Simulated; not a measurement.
# C4B2N2, r2SCAN: a self-consistent calculation at fixed positions

Program: an electronic-structure code (development build), plane waves with its own PAW datasets. The cell matches entry 1525962 of the Crystallography Open Database, at 1.001 times its volume per atom.

## Input

Lengths are in Å, energies in eV and positions fractional. Keys for the starting density, mixing and convergence are left out.

```yaml
crystal:
  lattice:
    - [3.55521, 0.0, 0.0]
    - [0.0, 3.600231, 0.0]
    - [0.0, 0.0, 3.55441]
  atoms:
    - { symbol: C, position: [0.5, 0.255, 0.25] }
    - { symbol: C, position: [0.5, 0.745, 0.75] }
    - { symbol: B, position: [0.0, 0.748, 0.25] }
    - { symbol: B, position: [0.0, 0.252, 0.75] }
    - { symbol: "N", position: [0.258, 0.0, 0.0] }
    - { symbol: "N", position: [0.742, 0.0, 0.5] }
    - { symbol: C, position: [0.742, 0.5, 0.0] }
    - { symbol: C, position: [0.258, 0.5, 0.5] }
kpoints:
  mp_grid: { grid: [5, 5, 5], shift: [0.5, 0.0, 0.5] }
magnetization:
  spin_polarized: false
scf:
  occupations: { method: fermi_dirac, width: 0.0744 }
  lower_state_search: "off"
hamiltonian:
  pseudopotentials: { kind: paw }
  xc: r2scan
basis:
  ecutwfc: 500
```

## Result

- Free energy: -2090.4476 eV per cell, -261.3060 eV per atom (its zero depends on the PAW datasets)
- Energy extrapolated to zero smearing: -2090.4476 eV per cell
- Valence electrons: 32
- k-points at the start of the run: 27
- Spin: not polarised

Electrons near each atom are the smooth valence density's integral over a sphere (radii in Å: C 1.06, B 1.15, N 1.02). The spheres may overlap, only waves up to 11 Å⁻¹ are summed, and the values aren't ionic charges.

| Atom | Electrons |
|---|---|
| C 1 | 4.65 |
| C 2 | 4.65 |
| B 3 | 4.39 |
| B 4 | 4.39 |
| N 5 | 5.50 |
| N 6 | 5.50 |
| C 7 | 4.83 |
| C 8 | 4.83 |

Long-wave Fourier components of the smooth valence density, as the integral over the cell of the density times exp(-iG·r), in electrons:

| h k l | d, Å | Re | Im |
|---|---|---|---|
| 0 1 0 | 3.600 | 1.49 | 0.00 |
| 1 0 0 | 3.555 | -2.30 | 0.00 |
| 1 1 0 | 2.530 | -0.05 | 0.00 |
| 1 -1 0 | 2.530 | -0.05 | 0.00 |
| 0 1 1 | 2.529 | -1.37 | 0.00 |
| 0 1 -1 | 2.529 | 1.37 | 0.00 |
| 1 0 1 | 2.514 | 0.00 | -1.59 |
| 1 0 -1 | 2.514 | 0.00 | -1.59 |
| 1 1 1 | 2.061 | 3.90 | -7.41 |
| 1 1 -1 | 2.061 | -3.90 | -7.41 |
| 1 -1 1 | 2.061 | -3.90 | -7.41 |
| 1 -1 -1 | 2.061 | 3.90 | -7.41 |
| 0 2 0 | 1.800 | 2.87 | 0.00 |
| 2 0 0 | 1.778 | -2.86 | 0.00 |

This state isn't known to be the ground state.
